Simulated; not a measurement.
# O4HgNd2, PBE: a self-consistent calculation at fixed positions

Program: an electronic-structure code (development build), plane waves with its own PAW datasets. The cell is a known structure type with other elements put in, at an estimated volume. It was generated, and needn't be a real material.

## Input

Lengths are in Å, energies in eV and positions fractional. Keys for the starting density, mixing and convergence are left out.

```yaml
crystal:
  lattice:
    - [0.0, 5.07747471, 0.0]
    - [5.07747471, 0.0, 0.0]
    - [2.53873736, 2.53873736, -5.19727673]
  atoms:
    - { symbol: O, position: [0.367, 0.407, 0.726] }
    - { symbol: O, position: [0.593, 0.093, 0.274] }
    - { symbol: O, position: [0.907, 0.867, 0.726] }
    - { symbol: O, position: [0.133, 0.633, 0.274] }
    - { symbol: Hg, position: [0.0, 0.0, 0.0] }
    - { symbol: Nd, position: [0.75, 0.25, 0.5] }
    - { symbol: Nd, position: [0.5, 0.5, 0.0] }
kpoints:
  mp_grid: { grid: [4, 4, 4], shift: [0.0, 0.0, 0.5] }
magnetization:
  spin_polarized: true
scf:
  occupations: { method: cold, width: 0.1186 }
hamiltonian:
  pseudopotentials: { kind: paw }
  xc: pbe
basis:
  ecutwfc: 420
```

## Result

- Free energy: -30749.0206 eV per cell, -4392.7172 eV per atom (its zero depends on the PAW datasets)
- Energy extrapolated to zero smearing: -30749.0206 eV per cell
- Valence electrons: 72
- k-points at the start of the run: 32 (the crystal's symmetry wasn't imposed)
- Spin: collinear
- Total spin moment of the cell: about 6.0 μB

Electrons near each atom are the smooth valence density's integral over a sphere (radii in Å: O 0.95, Hg 1.40, Nd 1.40). The spheres may overlap, only waves up to 11 Å⁻¹ are summed, and the values aren't ionic charges. The spin moments are the program's own, from other spheres that don't overlap.

| Atom | Electrons | Spin moment, μB |
|---|---|---|
| O 1 | 5.58 | -0.05 |
| O 2 | 5.58 | -0.05 |
| O 3 | 5.58 | -0.05 |
| O 4 | 5.58 | -0.05 |
| Hg 5 | 18.53 | 0.00 |
| Nd 6 | 11.69 | 2.81 |
| Nd 7 | 11.65 | 2.85 |

Long-wave Fourier components of the smooth valence density, as its integral over the cell times exp(-iG·r), in electrons:

| h k l | d, Å | Re | Im |
|---|---|---|---|
| 0 0 1 | 5.197 | 13.3 | 0.00 |
| 0 1 1 | 4.562 | 6.37 | 7.45 |
| 1 0 1 | 4.562 | 6.36 | -7.44 |
| 0 1 0 | 4.562 | 6.36 | -7.44 |
| 1 0 0 | 4.562 | 6.35 | 7.44 |
| 1 1 1 | 3.590 | 13.7 | 0.00 |
| 1 -1 0 | 3.590 | 13.7 | 0.00 |
| 1 1 2 | 2.954 | 25.4 | -17.6 |
| 1 -1 1 | 2.954 | 25.4 | 17.6 |
| 1 -1 -1 | 2.954 | 25.4 | -17.6 |
| 1 1 0 | 2.954 | 25.4 | 17.6 |
| 0 1 2 | 2.862 | 5.78 | -7.33 |
| 1 0 2 | 2.862 | 5.79 | 7.31 |
| 0 1 -1 | 2.862 | 5.78 | 7.31 |

This state isn't known to be the ground state. An open f shell has many self-consistent states, and a run often ends in a higher one.
